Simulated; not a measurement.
# GaAgCs2Br6, r2SCAN: a self-consistent calculation at fixed positions

Program: an electronic-structure code (development build), plane waves with its own PAW datasets. The cell is a slab in vacuum. It was generated, and needn't be a real material.

## Input

Lengths are in Å, energies in eV and positions fractional. Keys for the starting density, mixing and convergence are left out.

```yaml
crystal:
  lattice:
    - [7.770959, 0.0, 0.0]
    - [4.032825, -6.771935, 0.0]
    - [0.0, 0.0, 22.01707451]
  atoms:
    - { symbol: Ga, position: [0.30741, 0.297249, 0.61393599] }
    - { symbol: Ag, position: [0.573065, 0.683995, 0.45472105] }
    - { symbol: Cs, position: [0.263373, 0.294876, 0.38606401] }
    - { symbol: Cs, position: [0.934704, 0.981058, 0.52995966] }
    - { symbol: Br, position: [0.445101, 0.484895, 0.53299181] }
    - { symbol: Br, position: [0.456985, 0.993331, 0.52591005] }
    - { symbol: Br, position: [0.799197, 0.806034, 0.3919919] }
    - { symbol: Br, position: [0.786418, 0.288835, 0.39502721] }
    - { symbol: Br, position: [0.298285, 0.795316, 0.40585354] }
    - { symbol: Br, position: [0.963297, 0.459955, 0.52667487] }
kpoints:
  mp_grid: { grid: [3, 3, 1], shift: [0.0, 0.0, 0.0] }
magnetization:
  spin_polarized: false
scf:
  occupations: { method: fermi_dirac }
  lower_state_search: "off"
hamiltonian:
  pseudopotentials: { kind: paw }
  xc: r2scan
efield:
  axis: 3
  dipole_correction: true
basis:
  ecutwfc: 500
```

## Result

- Free energy: -39531.2735 eV per cell, -3953.1274 eV per atom (its zero depends on the PAW datasets)
- Energy extrapolated to zero smearing: -39531.1764 eV per cell
- Valence electrons: 92
- k-points at the start of the run: 5
- Spin: not polarised

Electrons near each atom are the smooth valence density's integral over a sphere (radii in Å: Ga 1.40, Ag 1.40, Cs 1.40, Br 1.40). The spheres may overlap, only waves up to 11 Å⁻¹ are summed, and the values aren't ionic charges.

| Atom | Electrons |
|---|---|
| Ga 1 | 11.48 |
| Ag 2 | 18.15 |
| Cs 3 | 6.67 |
| Cs 4 | 6.67 |
| Br 5 | 6.03 |
| Br 6 | 6.08 |
| Br 7 | 5.99 |
| Br 8 | 5.97 |
| Br 9 | 6.34 |
| Br 10 | 6.01 |

Long-wave Fourier components of the smooth valence density, as its integral over the cell times exp(-iG·r), in electrons:

| h k l | d, Å | Re | Im |
|---|---|---|---|
| 0 0 1 | 22.017 | -80.0 | -9.74 |
| 0 0 2 | 11.008 | 50.0 | 14.6 |
| 0 0 3 | 7.339 | -16.6 | -13.0 |
| 1 1 0 | 6.803 | -10.6 | -8.54 |
| 0 1 0 | 6.772 | -9.02 | 2.45 |
| 1 0 0 | 6.677 | -18.0 | -3.72 |
| 1 1 1 | 6.500 | -1.82 | 5.50 |
| 1 1 -1 | 6.500 | 17.1 | 14.2 |
| 0 1 1 | 6.473 | 18.5 | -5.56 |
| 0 1 -1 | 6.473 | -2.91 | -4.74 |
| 1 0 1 | 6.389 | 25.3 | 2.24 |
| 1 0 -1 | 6.389 | 7.63 | 0.24 |
| 1 1 2 | 5.787 | 15.6 | -5.90 |
| 1 1 -2 | 5.787 | -16.9 | -19.4 |

This state isn't known to be the ground state.
